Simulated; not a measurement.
# I4Te4, PBEsol with spin-orbit coupling: a self-consistent calculation at fixed positions

Program: an electronic-structure code (development build), plane waves with its own PAW datasets. The cell is strained, with displaced atoms. It was generated, and needn't be a real material.

## Input

Lengths are in Å, energies in eV and positions fractional. Keys for the starting density, mixing and convergence are left out.

```yaml
crystal:
  lattice:
    - [0.007595, 4.221483, 0.02255]
    - [7.640877, -2.096773, 0.08644]
    - [-0.403746, 2.059294, -9.691376]
  atoms:
    - { symbol: I, position: [0.64547, 0.122382, 0.82286] }
    - { symbol: I, position: [0.324507, 0.873296, 0.188799] }
    - { symbol: Te, position: [0.946557, 0.714931, 0.853094] }
    - { symbol: Te, position: [0.068401, 0.312497, 0.15792] }
    - { symbol: I, position: [0.101694, 0.77553, 0.56057] }
    - { symbol: I, position: [0.876322, 0.21507, 0.457967] }
    - { symbol: Te, position: [0.301168, 0.430488, 0.821503] }
    - { symbol: Te, position: [0.705718, 0.569361, 0.184201] }
kpoints:
  mp_grid: { grid: [5, 3, 2], shift: [0.0, 0.5, 0.0] }
magnetization:
  noncollinear: true
  spin_orbit: true
scf:
  occupations: { method: fermi_dirac }
hamiltonian:
  pseudopotentials: { kind: paw_fr }
  xc: pbesol
basis:
  ecutwfc: 420
```

## Result

- Free energy: -57357.9367 eV per cell, -7169.7421 eV per atom (its zero depends on the PAW datasets)
- Energy extrapolated to zero smearing: -57357.9166 eV per cell
- Valence electrons: 132
- k-points at the start of the run: 16
- Spin: spinor wavefunctions, with every site's spin moment under 0.01 μB

Electrons near each atom are the smooth valence density's integral over a sphere (radii in Å: I 1.40, Te 1.40). The spheres may overlap, only waves up to 11 Å⁻¹ are summed, and the values aren't ionic charges.

| Atom | Electrons |
|---|---|
| I 1 | 15.00 |
| I 2 | 15.02 |
| Te 3 | 13.89 |
| Te 4 | 13.93 |
| I 5 | 14.98 |
| I 6 | 14.96 |
| Te 7 | 13.88 |
| Te 8 | 13.96 |

Long-wave Fourier components of the smooth valence density, as its integral over the cell times exp(-iG·r), in electrons:

| h k l | d, Å | Re | Im |
|---|---|---|---|
| 0 0 1 | 9.696 | 12.4 | 0.46 |
| 0 1 0 | 7.634 | -7.04 | 1.19 |
| 0 1 -1 | 6.164 | -10.9 | -1.38 |
| 0 1 1 | 5.845 | -12.5 | 2.88 |
| 0 0 2 | 4.848 | -21.0 | -0.05 |
| 0 1 -2 | 4.198 | -6.76 | -4.04 |
| 1 0 0 | 4.005 | 19.9 | -0.80 |
| 0 1 2 | 3.995 | 22.5 | 0.35 |
| 1 -1 1 | 3.982 | 14.0 | -0.55 |
| 1 -1 0 | 3.975 | -19.0 | -2.65 |
| 1 0 1 | 3.965 | -14.8 | -2.66 |
| 0 2 0 | 3.817 | -25.5 | 1.80 |
| 0 2 -1 | 3.620 | 2.57 | 4.52 |
| 0 2 1 | 3.487 | 29.1 | -0.05 |

This state isn't known to be the ground state.
